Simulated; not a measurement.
# Co12O16, a composed functional: a self-consistent calculation at fixed positions

Program: an electronic-structure code (development build), plane waves with its own PAW datasets. The cell is a slab in vacuum. It was generated, and needn't be a real material.

## Input

Lengths are in Å, energies in eV and positions fractional. Keys for the starting density, mixing and convergence are left out.

```yaml
crystal:
  lattice:
    - [5.814786, 0.0, 0.0]
    - [0.140279, -5.804459, 0.0]
    - [0.0, 0.0, 24.36272577]
  atoms:
    - { symbol: Co, position: [0.785585, 0.405895, 0.43301093] }
    - { symbol: Co, position: [0.227691, 0.874819, 0.60119236] }
    - { symbol: Co, position: [0.808991, 0.925236, 0.34889364] }
    - { symbol: Co, position: [0.250512, 0.390613, 0.51752056] }
    - { symbol: Co, position: [0.297577, 0.663616, 0.39148501] }
    - { symbol: Co, position: [0.738914, 0.123445, 0.55915365] }
    - { symbol: Co, position: [0.299514, 0.169611, 0.39117768] }
    - { symbol: Co, position: [0.745412, 0.619371, 0.56129694] }
    - { symbol: Co, position: [0.01638, 0.89519, 0.47407807] }
    - { symbol: Co, position: [0.458993, 0.363622, 0.64478718] }
    - { symbol: Co, position: [0.527435, 0.892618, 0.47615229] }
    - { symbol: Co, position: [0.951816, 0.359465, 0.64508742] }
    - { symbol: O, position: [0.779063, 0.668894, 0.47879775] }
    - { symbol: O, position: [0.204733, 0.13009, 0.64802693] }
    - { symbol: O, position: [0.28302, 0.677987, 0.46921935] }
    - { symbol: O, position: [0.707912, 0.130475, 0.63945374] }
    - { symbol: O, position: [0.079813, 0.416974, 0.38569988] }
    - { symbol: O, position: [0.515736, 0.86882, 0.55404428] }
    - { symbol: O, position: [0.073047, 0.916662, 0.39370801] }
    - { symbol: O, position: [0.51393, 0.378901, 0.56549231] }
    - { symbol: O, position: [0.765366, 0.122216, 0.47860822] }
    - { symbol: O, position: [0.209237, 0.580109, 0.65110636] }
    - { symbol: O, position: [0.267218, 0.126377, 0.47302414] }
    - { symbol: O, position: [0.721874, 0.58688, 0.63906936] }
    - { symbol: O, position: [0.518056, 0.425267, 0.38798311] }
    - { symbol: O, position: [0.965175, 0.885355, 0.55483871] }
    - { symbol: O, position: [0.525513, 0.921722, 0.39466807] }
    - { symbol: O, position: [0.963229, 0.382092, 0.56593603] }
kpoints:
  mp_grid: { grid: [3, 3, 1], shift: [0.5, 0.5, 0.0] }
magnetization:
  spin_polarized: false
scf:
  occupations: { method: fermi_dirac }
  lower_state_search: "off"
hamiltonian:
  pseudopotentials: { kind: paw }
  xc: { exchange: r2scan, correlation: pbe }
efield:
  axis: 3
  dipole_correction: true
  amplitude: 0.155
basis:
  ecutwfc: 500
```

## Result

- Free energy: -70648.6996 eV per cell, -2523.1678 eV per atom (its zero depends on the PAW datasets)
- Energy extrapolated to zero smearing: -70648.3317 eV per cell
- Valence electrons: 300
- k-points at the start of the run: 5
- Spin: not polarised

Electrons near each atom are the smooth valence density's integral over a sphere (radii in Å: Co 1.39, O 0.95). The spheres may overlap, only waves up to 11 Å⁻¹ are summed, and the values aren't ionic charges.

| Atom | Electrons |
|---|---|
| Co 1 | 16.75 |
| Co 2 | 16.66 |
| Co 3 | 16.35 |
| Co 4 | 16.70 |
| Co 5 | 17.30 |
| Co 6 | 17.37 |
| Co 7 | 17.08 |
| Co 8 | 17.46 |
| Co 9 | 17.28 |
| Co 10 | 16.94 |
| Co 11 | 17.50 |
| Co 12 | 17.17 |
| O 13 | 5.74 |
| O 14 | 5.62 |
| O 15 | 5.71 |
| O 16 | 5.62 |
| O 17 | 5.64 |
| O 18 | 5.72 |
| O 19 | 5.74 |
| O 20 | 5.70 |
| O 21 | 5.72 |
| O 22 | 5.61 |
| O 23 | 5.69 |
| O 24 | 5.65 |
| O 25 | 5.67 |
| O 26 | 5.73 |
| O 27 | 5.71 |
| O 28 | 5.72 |

Long-wave Fourier components of the smooth valence density, as its integral over the cell times exp(-iG·r), in electrons:

| h k l | d, Å | Re | Im |
|---|---|---|---|
| 0 0 1 | 24.363 | -246 | 12.6 |
| 0 0 2 | 12.181 | 119 | -12.1 |
| 0 0 3 | 8.121 | 4.49 | -1.58 |
| 0 0 4 | 6.091 | -62.9 | 15.2 |
| 1 0 0 | 5.813 | -0.74 | 2.01 |
| 0 1 0 | 5.804 | 4.01 | -5.68 |
| 1 0 1 | 5.654 | -3.73 | -1.57 |
| 1 0 -1 | 5.654 | 7.22 | -4.56 |
| 0 1 1 | 5.646 | 14.2 | -22.0 |
| 0 1 -1 | 5.646 | -26.5 | 21.8 |
| 1 0 2 | 5.246 | 11.4 | 3.38 |
| 1 0 -2 | 5.246 | -17.8 | 9.75 |
| 0 1 2 | 5.240 | -12.5 | 37.4 |
| 0 1 -2 | 5.240 | 34.7 | -12.3 |

This state isn't known to be the ground state.
